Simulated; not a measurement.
# Au2Ag2Te4, PBE: a self-consistent calculation at fixed positions

Program: an electronic-structure code (development build), plane waves with its own PAW datasets. The cell is strained, with displaced atoms. It was generated, and needn't be a real material.

## Input

Lengths are in Å, energies in eV and positions fractional. Keys for the starting density, mixing and convergence are left out.

```yaml
crystal:
  lattice:
    - [5.161905, 0.008729, -0.011014]
    - [0.007528, 4.449958, 0.002588]
    - [-0.010758, 0.004364, 7.505979]
  atoms:
    - { symbol: Au, position: [0.002844, 0.905571, 0.019122] }
    - { symbol: Au, position: [0.006398, 0.990741, 0.491324] }
    - { symbol: Ag, position: [0.482953, 0.477935, 0.012875] }
    - { symbol: Ag, position: [0.452795, 0.500681, 0.51306] }
    - { symbol: Te, position: [0.622901, 0.969329, 0.24275] }
    - { symbol: Te, position: [0.363881, 0.04926, 0.742782] }
    - { symbol: Te, position: [0.114109, 0.576286, 0.261895] }
    - { symbol: Te, position: [0.885516, 0.524387, 0.786365] }
kpoints:
  mp_grid: { grid: [4, 4, 3], shift: [0.0, 0.5, 0.0] }
magnetization:
  spin_polarized: false
scf:
  occupations: { method: fermi_dirac }
  lower_state_search: "off"
hamiltonian:
  pseudopotentials: { kind: paw }
  xc: pbe
basis:
  ecutwfc: 420
```

## Result

- Free energy: -69395.4294 eV per cell, -8674.4287 eV per atom (its zero depends on the PAW datasets)
- Energy extrapolated to zero smearing: -69395.3567 eV per cell
- Valence electrons: 140
- k-points at the start of the run: 24
- Spin: not polarised

Electrons near each atom are the smooth valence density's integral over a sphere (radii in Å: Au 1.40, Ag 1.40, Te 1.40). The spheres may overlap, only waves up to 11 Å⁻¹ are summed, and the values aren't ionic charges.

| Atom | Electrons |
|---|---|
| Au 1 | 18.19 |
| Au 2 | 17.96 |
| Ag 3 | 18.16 |
| Ag 4 | 18.14 |
| Te 5 | 14.18 |
| Te 6 | 14.16 |
| Te 7 | 14.40 |
| Te 8 | 14.18 |

Long-wave Fourier components of the smooth valence density, as its integral over the cell times exp(-iG·r), in electrons:

| h k l | d, Å | Re | Im |
|---|---|---|---|
| 0 0 1 | 7.506 | 2.07 | -3.33 |
| 1 0 0 | 5.162 | 1.74 | -8.12 |
| 0 1 0 | 4.450 | -2.80 | 13.3 |
| 1 0 -1 | 4.260 | -1.34 | 8.36 |
| 1 0 1 | 4.246 | 2.61 | 4.27 |
| 0 1 1 | 3.830 | 5.77 | 1.74 |
| 0 1 -1 | 3.826 | -13.9 | 8.45 |
| 0 0 2 | 3.753 | 12.7 | -1.95 |
| 1 1 0 | 3.376 | 20.0 | 18.8 |
| 1 -1 0 | 3.365 | 23.4 | -11.5 |
| 1 1 -1 | 3.081 | -28.2 | 10.7 |
| 1 1 1 | 3.077 | 21.4 | -2.15 |
| 1 -1 -1 | 3.074 | -27.1 | -14.0 |
| 1 -1 1 | 3.067 | 22.3 | -7.80 |

This state isn't known to be the ground state.
